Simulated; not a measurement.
# S3Lu2, PBE: a self-consistent calculation at fixed positions

Program: an electronic-structure code (development build), plane waves with its own PAW datasets. The system is an isolated atom, molecule or cluster in a periodic box.

## Input

Lengths are in Å, energies in eV and positions fractional. Keys for the starting density, mixing and convergence are left out.

```yaml
crystal:
  lattice:
    - [10.817859, 0.0, 0.0]
    - [0.0, 13.838952, 0.0]
    - [0.0, 0.0, 11.274213]
  atoms:
    - { symbol: S, position: [0.582952468, 0.483668871, 0.361179979] }
    - { symbol: Lu, position: [0.623583553, 0.294243377, 0.402928494] }
    - { symbol: Lu, position: [0.622686141, 0.521321311, 0.588934059] }
    - { symbol: S, position: [0.376416447, 0.494367276, 0.638820021] }
    - { symbol: S, position: [0.580505848, 0.705756623, 0.549776759] }
kpoints:
  mp_grid: { grid: [1, 1, 1], shift: [0.0, 0.0, 0.0] }
magnetization:
  spin_polarized: false
scf:
  occupations: { method: fermi_dirac }
  lower_state_search: "off"
hamiltonian:
  pseudopotentials: { kind: paw }
  xc: pbe
basis:
  ecutwfc: 420
```

## Result

- Free energy: -32168.2209 eV per cell, -6433.6442 eV per atom (its zero depends on the PAW datasets)
- Energy extrapolated to zero smearing: -32168.0421 eV per cell
- Valence electrons: 68
- k-points at the start of the run: 1
- Spin: not polarised

Electrons near each atom are the smooth valence density's integral over a sphere (radii in Å: S 1.32, Lu 1.40). The spheres may overlap, only waves up to 11 Å⁻¹ are summed, and the values aren't ionic charges.

| Atom | Electrons |
|---|---|
| S 1 | 5.16 |
| Lu 2 | 22.59 |
| Lu 3 | 22.76 |
| S 4 | 4.96 |
| S 5 | 5.01 |

Long-wave Fourier components of the smooth valence density, as its integral over the cell times exp(-iG·r), in electrons:

| h k l | d, Å | Re | Im |
|---|---|---|---|
| 0 1 0 | 13.839 | -44.1 | -14.9 |
| 0 0 1 | 11.274 | -52.8 | 0.75 |
| 1 0 0 | 10.818 | -48.4 | 34.6 |
| 0 1 1 | 8.741 | 17.2 | 2.13 |
| 0 1 -1 | 8.741 | 49.9 | 19.9 |
| 1 1 0 | 8.523 | 42.3 | -10.4 |
| 1 -1 0 | 8.523 | 20.4 | -29.5 |
| 1 0 1 | 7.806 | 42.8 | -28.8 |
| 1 0 -1 | 7.806 | 32.5 | -28.3 |
| 0 2 0 | 6.920 | 8.59 | 4.80 |
| 1 1 1 | 6.799 | -19.8 | 4.67 |
| 1 1 -1 | 6.799 | -44.7 | 14.9 |
| 1 -1 1 | 6.799 | -26.1 | 40.3 |
| 1 -1 -1 | 6.799 | -4.82 | 7.08 |

This state isn't known to be the ground state.
